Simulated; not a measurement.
# As2F2Nb2, PBE: a self-consistent calculation at fixed positions

Program: an electronic-structure code (development build), plane waves with its own PAW datasets. The cell is a known structure type with other elements put in, at an estimated volume. It was generated, and needn't be a real material.

## Input

Lengths are in Å, energies in eV and positions fractional. Keys for the starting density, mixing and convergence are left out.

```yaml
crystal:
  lattice:
    - [3.39345642, 0.0, 0.0]
    - [0.0, 3.39345642, 0.0]
    - [0.0, 0.0, 7.67892503]
  atoms:
    - { symbol: As, position: [0.25, 0.25, 0.6117] }
    - { symbol: As, position: [0.75, 0.75, 0.3883] }
    - { symbol: F, position: [0.75, 0.25, 0.0] }
    - { symbol: F, position: [0.25, 0.75, 0.0] }
    - { symbol: Nb, position: [0.25, 0.25, 0.2558], spin: 1, spin_axis: [0.0, 0.0, 1.0] }
    - { symbol: Nb, position: [0.75, 0.75, 0.7442], spin: -1, spin_axis: [0.0, 0.0, 1.0] }
kpoints:
  mp_grid: { grid: [5, 5, 3], shift: [0.0, 0.0, 0.0] }
magnetization:
  noncollinear: true
  spin_orbit: false
scf:
  occupations: { method: fermi_dirac }
hamiltonian:
  pseudopotentials: { kind: paw }
  xc: pbe
basis:
  ecutwfc: 420
```

## Result

- Free energy: -20434.3872 eV per cell, -3405.7312 eV per atom (its zero depends on the PAW datasets)
- Energy extrapolated to zero smearing: -20434.3095 eV per cell
- Valence electrons: 70
- k-points at the start of the run: 12
- Spin: spinor wavefunctions, with every site's spin moment under 0.01 μB

Electrons near each atom are the smooth valence density's integral over a sphere (radii in Å: As 1.40, F 0.96, Nb 1.40). The spheres may overlap, only waves up to 11 Å⁻¹ are summed, and the values aren't ionic charges.

| Atom | Electrons |
|---|---|
| As 1 | 14.45 |
| As 2 | 14.45 |
| F 3 | 6.64 |
| F 4 | 6.64 |
| Nb 5 | 11.25 |
| Nb 6 | 11.25 |

Long-wave Fourier components of the smooth valence density, as its integral over the cell times exp(-iG·r), in electrons:

| h k l | d, Å | Re | Im |
|---|---|---|---|
| 0 0 1 | 7.679 | -8.66 | 0.00 |
| 0 0 2 | 3.840 | -0.86 | 0.00 |
| 0 1 1 | 3.104 | -0.63 | 0.00 |
| 0 1 -1 | 3.104 | 0.63 | 0.00 |
| 1 0 1 | 3.104 | -0.63 | 0.00 |
| 1 0 -1 | 3.104 | 0.63 | 0.00 |
| 0 0 3 | 2.560 | 20.9 | 0.00 |
| 0 1 2 | 2.543 | -16.6 | 0.00 |
| 0 1 -2 | 2.543 | 16.6 | 0.00 |
| 1 0 2 | 2.543 | -16.6 | 0.00 |
| 1 0 -2 | 2.543 | 16.6 | 0.00 |
| 1 1 0 | 2.400 | -17.6 | 0.00 |
| 1 -1 0 | 2.400 | 17.6 | 0.00 |
| 1 1 1 | 2.290 | 21.9 | 0.00 |

This state isn't known to be the ground state.
